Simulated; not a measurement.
# F2Sr2Se2Cu2, r2SCAN +U: a self-consistent calculation at fixed positions

Program: an electronic-structure code (development build), plane waves with its own PAW datasets. The cell matches entry 1528748 of the Crystallography Open Database, at 0.998 times its volume per atom.

## Input

Lengths are in Å, energies in eV and positions fractional. Keys for the starting density, mixing and convergence are left out.

```yaml
crystal:
  lattice:
    - [4.05991363, 0.0, 0.0]
    - [0.0, 4.05991363, 0.0]
    - [0.0, 0.0, 8.83528336]
  atoms:
    - { symbol: F, position: [0.25, 0.75, 0.5] }
    - { symbol: F, position: [0.75, 0.25, 0.5] }
    - { symbol: Sr, position: [0.25, 0.25, 0.1601] }
    - { symbol: Sr, position: [0.75, 0.75, 0.8399] }
    - { symbol: Se, position: [0.25, 0.25, 0.6708] }
    - { symbol: Se, position: [0.75, 0.75, 0.3292] }
    - { symbol: Cu, position: [0.25, 0.75, 0.0], spin: 1.0 }
    - { symbol: Cu, position: [0.75, 0.25, 0.0], spin: 1.0 }
kpoints:
  mp_grid: { grid: [5, 5, 2], shift: [0.0, 0.0, 0.0] }
magnetization:
  spin_polarized: true
scf:
  occupations: { method: fermi_dirac }
hamiltonian:
  pseudopotentials: { kind: paw }
  xc: r2scan
  hubbard:
    projectors: all-electron-ortho-atomic
    sites: [{ species: Cu, l: d, u: 6.12, j: 0.74 }]
basis:
  ecutwfc: 500
```

## Result

- Free energy: -32940.3468 eV per cell, -4117.5433 eV per atom (its zero depends on the PAW datasets)
- Energy extrapolated to zero smearing: -32940.2446 eV per cell
- Valence electrons: 104
- k-points at the start of the run: 12
- Spin: collinear
- Total spin moment of the cell: about -3.0 μB

Electrons near each atom are the smooth valence density's integral over a sphere (radii in Å: F 0.96, Sr 1.40, Se 1.40, Cu 1.40). The spheres may overlap, only waves up to 11 Å⁻¹ are summed, and the values aren't ionic charges. The spin moments are the program's own, from other spheres that don't overlap.

| Atom | Electrons | Spin moment, μB |
|---|---|---|
| F 1 | 6.59 | -0.34 |
| F 2 | 6.59 | -0.34 |
| Sr 3 | 8.41 | -0.03 |
| Sr 4 | 8.41 | -0.03 |
| Se 5 | 14.64 | -0.65 |
| Se 6 | 14.64 | -0.65 |
| Cu 7 | 18.78 | -0.06 |
| Cu 8 | 18.78 | -0.06 |

Long-wave Fourier components of the smooth valence density, as its integral over the cell times exp(-iG·r), in electrons:

| h k l | d, Å | Re | Im |
|---|---|---|---|
| 0 0 1 | 8.835 | 18.0 | 0.00 |
| 0 0 2 | 4.418 | 26.0 | 0.00 |
| 0 1 1 | 3.689 | 11.8 | 0.00 |
| 0 1 -1 | 3.689 | -11.8 | 0.00 |
| 1 0 1 | 3.689 | 11.8 | 0.00 |
| 1 0 -1 | 3.689 | -11.8 | 0.00 |
| 0 1 2 | 2.989 | -26.3 | 0.00 |
| 0 1 -2 | 2.989 | 26.3 | 0.00 |
| 1 0 2 | 2.989 | -26.3 | 0.00 |
| 1 0 -2 | 2.989 | 26.3 | 0.00 |
| 0 0 3 | 2.945 | 30.4 | 0.00 |
| 1 1 0 | 2.871 | 9.66 | 0.00 |
| 1 -1 0 | 2.871 | -9.66 | 0.00 |
| 1 1 1 | 2.730 | 22.7 | 0.00 |

This state isn't known to be the ground state.
